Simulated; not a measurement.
# CsO10Ba2Nb3, PBE: a self-consistent calculation at fixed positions

Program: an electronic-structure code (development build), plane waves with its own PAW datasets. The cell is strained, with displaced atoms. It was generated, and needn't be a real material.

## Input

Lengths are in Å, energies in eV and positions fractional. Keys for the starting density, mixing and convergence are left out.

```yaml
crystal:
  lattice:
    - [4.083522, 0.079661, 0.022361]
    - [0.079661, 3.981175, 0.034297]
    - [0.087605, 0.134368, 16.191813]
  atoms:
    - { symbol: Cs, position: [0.505521, 0.496988, 0.498009] }
    - { symbol: O, position: [0.0036, 0.997467, 0.400787] }
    - { symbol: O, position: [0.0028, 0.008909, 0.59715] }
    - { symbol: O, position: [0.985696, 0.499984, 0.269616] }
    - { symbol: O, position: [0.504931, 0.995032, 0.268658] }
    - { symbol: O, position: [0.999438, 0.505919, 0.730545] }
    - { symbol: O, position: [0.493175, 0.998689, 0.73064] }
    - { symbol: Ba, position: [0.493353, 0.50423, 0.13906] }
    - { symbol: Ba, position: [0.498667, 0.490329, 0.856827] }
    - { symbol: Nb, position: [0.00024, 0.003968, 0.291966] }
    - { symbol: Nb, position: [0.994958, 0.004756, 0.711323] }
    - { symbol: O, position: [0.000387, 0.978845, 0.120186] }
    - { symbol: O, position: [0.013659, 0.996747, 0.879144] }
    - { symbol: O, position: [0.998686, 0.488202, 0.000403] }
    - { symbol: O, position: [0.509355, 0.998094, 0.998559] }
    - { symbol: Nb, position: [0.987291, 0.001357, 0.998243] }
kpoints:
  mp_grid: { grid: [5, 5, 2], shift: [0.0, 0.5, 0.5] }
magnetization:
  spin_polarized: false
scf:
  occupations: { method: fermi_dirac }
  lower_state_search: "off"
hamiltonian:
  pseudopotentials: { kind: paw }
  xc: pbe
basis:
  ecutwfc: 420
```

## Result

- Free energy: -36920.5593 eV per cell, -2307.5350 eV per atom (its zero depends on the PAW datasets)
- Energy extrapolated to zero smearing: -36920.5592 eV per cell
- Valence electrons: 128
- k-points at the start of the run: 25
- Spin: not polarised

Electrons near each atom are the smooth valence density's integral over a sphere (radii in Å: Cs 1.40, O 0.95, Ba 1.40, Nb 1.40). The spheres may overlap, only waves up to 11 Å⁻¹ are summed, and the values aren't ionic charges.

| Atom | Electrons |
|---|---|
| Cs 1 | 6.69 |
| O 2 | 5.71 |
| O 3 | 5.62 |
| O 4 | 5.72 |
| O 5 | 5.68 |
| O 6 | 5.73 |
| O 7 | 5.69 |
| Ba 8 | 7.38 |
| Ba 9 | 7.38 |
| Nb 10 | 11.99 |
| Nb 11 | 11.79 |
| O 12 | 5.67 |
| O 13 | 5.70 |
| O 14 | 5.77 |
| O 15 | 5.74 |
| Nb 16 | 12.10 |

Long-wave Fourier components of the smooth valence density, as its integral over the cell times exp(-iG·r), in electrons:

| h k l | d, Å | Re | Im |
|---|---|---|---|
| 0 0 1 | 16.189 | 17.7 | 0.22 |
| 0 0 2 | 8.095 | -10.9 | 0.83 |
| 0 0 3 | 5.396 | 20.7 | -0.62 |
| 1 0 0 | 4.081 | 31.2 | 0.96 |
| 0 0 4 | 4.047 | 22.8 | -0.40 |
| 0 1 0 | 3.978 | 31.1 | -0.15 |
| 1 0 1 | 3.967 | 2.05 | 0.45 |
| 1 0 -1 | 3.947 | 0.64 | 0.42 |
| 0 1 1 | 3.878 | 2.34 | 0.55 |
| 0 1 -1 | 3.849 | 0.52 | 0.23 |
| 1 0 2 | 3.659 | -4.01 | 0.84 |
| 1 0 -2 | 3.629 | -4.36 | 0.12 |
| 0 1 2 | 3.594 | -3.51 | 0.12 |
| 0 1 -2 | 3.547 | -4.69 | -1.00 |

This state isn't known to be the ground state.
